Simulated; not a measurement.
# SrF2Zn2P2, a composed functional: a self-consistent calculation at fixed positions

Program: an electronic-structure code (development build), plane waves with its own PAW datasets. The cell is a crystal's, with a point defect. It was generated, and needn't be a real material.

## Input

Lengths are in Å, energies in eV and positions fractional. Keys for the starting density, mixing and convergence are left out.

```yaml
crystal:
  lattice:
    - [3.931418, -0.019793, 0.015144]
    - [-0.019793, 3.851102, 0.104482]
    - [0.03385, 0.233541, 8.606941]
  atoms:
    - { symbol: Sr, position: [0.239821, 0.249664, 0.343973] }
    - { symbol: F, position: [0.256369, 0.761421, 0.500251] }
    - { symbol: F, position: [0.752185, 0.236367, 0.492074] }
    - { symbol: Zn, position: [0.253355, 0.727041, 0.994002] }
    - { symbol: Zn, position: [0.7551, 0.265774, 0.00585] }
    - { symbol: P, position: [0.750484, 0.717615, 0.17008] }
    - { symbol: P, position: [0.243356, 0.247624, 0.831503] }
kpoints:
  mp_grid: { grid: [5, 5, 2], shift: [0.5, 0.5, 0.5] }
magnetization:
  spin_polarized: false
scf:
  occupations: { method: gaussian, width: 0.1783 }
  lower_state_search: "off"
hamiltonian:
  pseudopotentials: { kind: paw }
  xc: { exchange: r2scan, correlation: pbesol }
basis:
  ecutwfc: 500
```

## Result

- Free energy: -13371.2047 eV per cell, -1910.1721 eV per atom (its zero depends on the PAW datasets)
- Energy extrapolated to zero smearing: -13371.1696 eV per cell
- Valence electrons: 58
- k-points at the start of the run: 25
- Spin: not polarised

Electrons near each atom are the smooth valence density's integral over a sphere (radii in Å: Sr 1.40, F 0.96, Zn 1.40, P 1.39). The spheres may overlap, only waves up to 11 Å⁻¹ are summed, and the values aren't ionic charges.

| Atom | Electrons |
|---|---|
| Sr 1 | 8.18 |
| F 2 | 6.70 |
| F 3 | 6.69 |
| Zn 4 | 11.55 |
| Zn 5 | 11.56 |
| P 6 | 4.59 |
| P 7 | 4.29 |

Long-wave Fourier components of the smooth valence density, as its integral over the cell times exp(-iG·r), in electrons:

| h k l | d, Å | Re | Im |
|---|---|---|---|
| 0 0 1 | 8.597 | 8.07 | -7.62 |
| 0 0 2 | 4.299 | 26.8 | 6.53 |
| 1 0 0 | 3.931 | 0.45 | -5.91 |
| 0 1 0 | 3.847 | -1.85 | -5.93 |
| 1 0 1 | 3.586 | 0.64 | 2.79 |
| 0 1 1 | 3.584 | -4.96 | 3.40 |
| 1 0 -1 | 3.564 | -0.38 | 3.26 |
| 0 1 -1 | 3.442 | -1.74 | 2.42 |
| 0 1 2 | 2.947 | 5.49 | 2.06 |
| 1 0 2 | 2.913 | 7.55 | 1.93 |
| 1 0 -2 | 2.889 | -7.83 | 1.32 |
| 0 0 3 | 2.866 | 6.77 | -1.46 |
| 0 1 -2 | 2.792 | -6.87 | 1.26 |
| 1 -1 0 | 2.764 | -19.5 | 1.13 |

This state isn't known to be the ground state.
